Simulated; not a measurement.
# Nb5Sr2O9, PBE: a self-consistent calculation at fixed positions

Program: an electronic-structure code (development build), plane waves with its own PAW datasets. The cell is disordered. It was generated, and needn't be a real material.

## Input

Lengths are in Å, energies in eV and positions fractional. Keys for the starting density, mixing and convergence are left out.

```yaml
crystal:
  lattice:
    - [4.968406, -0.404565, 0.213348]
    - [-0.026092, 7.644128, -0.058914]
    - [0.978609, 0.086183, 5.849874]
  atoms:
    - { symbol: Nb, position: [0.713142, 0.418909, 0.697151] }
    - { symbol: Nb, position: [0.582472, 0.942895, 0.215436] }
    - { symbol: Nb, position: [0.250551, 0.632034, 0.154665] }
    - { symbol: Nb, position: [0.781319, 0.067077, 0.764014] }
    - { symbol: Nb, position: [0.257253, 0.358199, 0.476807] }
    - { symbol: Sr, position: [0.825001, 0.322547, 0.164002] }
    - { symbol: Sr, position: [0.442715, 0.742906, 0.659182] }
    - { symbol: O, position: [0.558097, 0.160362, 0.503645] }
    - { symbol: O, position: [0.866446, 0.622976, 0.99812] }
    - { symbol: O, position: [0.799384, 0.671828, 0.288009] }
    - { symbol: O, position: [0.364324, 0.20382, 0.771007] }
    - { symbol: O, position: [0.254916, 0.062274, 0.476815] }
    - { symbol: O, position: [0.977145, 0.820317, 0.819941] }
    - { symbol: O, position: [0.168709, 0.474373, 0.83604] }
    - { symbol: O, position: [0.209471, 0.005798, 0.756083] }
    - { symbol: O, position: [0.035729, 0.625801, 0.526777] }
kpoints:
  mp_grid: { grid: [4, 3, 3], shift: [0.5, 0.0, 0.5] }
magnetization:
  spin_polarized: false
scf:
  occupations: { method: fermi_dirac }
  lower_state_search: "off"
hamiltonian:
  pseudopotentials: { kind: paw }
  xc: pbe
basis:
  ecutwfc: 420
```

## Result

- Free energy: -34932.6448 eV per cell, -2183.2903 eV per atom (its zero depends on the PAW datasets)
- Energy extrapolated to zero smearing: -34932.4626 eV per cell
- Valence electrons: 139
- k-points at the start of the run: 18
- Spin: not polarised

Electrons near each atom are the smooth valence density's integral over a sphere (radii in Å: Nb 1.40, Sr 1.40, O 0.95). The spheres may overlap, only waves up to 11 Å⁻¹ are summed, and the values aren't ionic charges.

| Atom | Electrons |
|---|---|
| Nb 1 | 11.38 |
| Nb 2 | 11.25 |
| Nb 3 | 11.28 |
| Nb 4 | 11.35 |
| Nb 5 | 11.44 |
| Sr 6 | 8.34 |
| Sr 7 | 8.35 |
| O 8 | 5.71 |
| O 9 | 5.50 |
| O 10 | 5.49 |
| O 11 | 5.64 |
| O 12 | 5.62 |
| O 13 | 5.51 |
| O 14 | 5.58 |
| O 15 | 5.59 |
| O 16 | 5.58 |

Long-wave Fourier components of the smooth valence density, as its integral over the cell times exp(-iG·r), in electrons:

| h k l | d, Å | Re | Im |
|---|---|---|---|
| 0 1 0 | 7.615 | -6.40 | -1.25 |
| 0 0 1 | 5.804 | -11.0 | 15.5 |
| 1 0 0 | 4.864 | -1.71 | -0.38 |
| 0 1 1 | 4.671 | 8.73 | 18.4 |
| 0 1 -1 | 4.562 | -12.4 | 6.43 |
| 1 -1 0 | 4.273 | -16.1 | -2.91 |
| 1 0 1 | 4.177 | 11.4 | 15.2 |
| 1 1 0 | 3.945 | -12.2 | 12.4 |
| 0 2 0 | 3.807 | 5.25 | -8.72 |
| 1 -1 1 | 3.755 | 4.94 | 15.3 |
| 1 1 1 | 3.576 | 5.68 | 12.7 |
| 1 0 -1 | 3.398 | 6.93 | 5.64 |
| 0 2 1 | 3.220 | 1.05 | 5.48 |
| 1 -1 -1 | 3.195 | -15.4 | -2.50 |

This state isn't known to be the ground state.
